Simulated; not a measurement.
# SO2, a composed functional: a self-consistent calculation at fixed positions

Program: an electronic-structure code (development build), plane waves with its own PAW datasets. The cell is a known structure type with other elements put in, then strained and with its atoms displaced. It was generated, and needn't be a real material.

## Input

Lengths are in Å, energies in eV and positions fractional. Keys for the starting density, mixing and convergence are left out.

```yaml
crystal:
  lattice:
    - [0.015953, 2.754389, 2.760339]
    - [2.740836, 0.020922, 2.755371]
    - [2.712224, 2.720809, 0.049534]
  atoms:
    - { symbol: S, position: [0.983299, 0.014733, 0.975842] }
    - { symbol: O, position: [0.213035, 0.261966, 0.24132] }
    - { symbol: O, position: [0.725829, 0.737633, 0.802574] }
kpoints:
  mp_grid: { grid: [6, 6, 6], shift: [0.0, 0.5, 0.5] }
magnetization:
  spin_polarized: false
scf:
  occupations: { method: fermi_dirac }
  lower_state_search: "off"
hamiltonian:
  pseudopotentials: { kind: paw }
  xc: { exchange: r2scan, correlation: pbesol }
basis:
  ecutwfc: 500
```

## Result

- Free energy: -2038.9898 eV per cell, -679.6633 eV per atom (its zero depends on the PAW datasets)
- Energy extrapolated to zero smearing: -2038.9814 eV per cell
- Valence electrons: 18
- k-points at the start of the run: 108
- Spin: not polarised

Electrons near each atom are the smooth valence density's integral over a sphere (radii in Å: S 1.32, O 0.95). The spheres may overlap, only waves up to 11 Å⁻¹ are summed, and the values aren't ionic charges.

| Atom | Electrons |
|---|---|
| S 1 | 4.53 |
| O 2 | 5.33 |
| O 3 | 5.34 |

Long-wave Fourier components of the smooth valence density, as its integral over the cell times exp(-iG·r), in electrons:

| h k l | d, Å | Re | Im |
|---|---|---|---|
| 1 1 1 | 3.181 | 1.09 | 0.30 |
| 1 0 0 | 3.156 | 2.81 | 0.35 |
| 0 1 0 | 3.149 | 1.78 | -0.20 |
| 0 0 1 | 3.105 | 4.05 | 0.06 |
| 1 1 0 | 2.732 | -6.09 | -1.54 |
| 1 0 1 | 2.727 | -6.09 | 0.05 |
| 0 1 1 | 2.718 | -6.12 | 1.21 |
| 2 1 1 | 1.950 | 5.99 | 1.52 |
| 1 2 1 | 1.943 | 6.24 | 0.36 |
| 1 -1 0 | 1.930 | 6.01 | 1.16 |
| 1 1 2 | 1.920 | 5.73 | -0.22 |
| 1 0 -1 | 1.911 | 5.67 | 1.70 |
| 0 1 -1 | 1.911 | 5.78 | 0.57 |
| 2 2 1 | 1.663 | 0.69 | 0.18 |

This state isn't known to be the ground state.
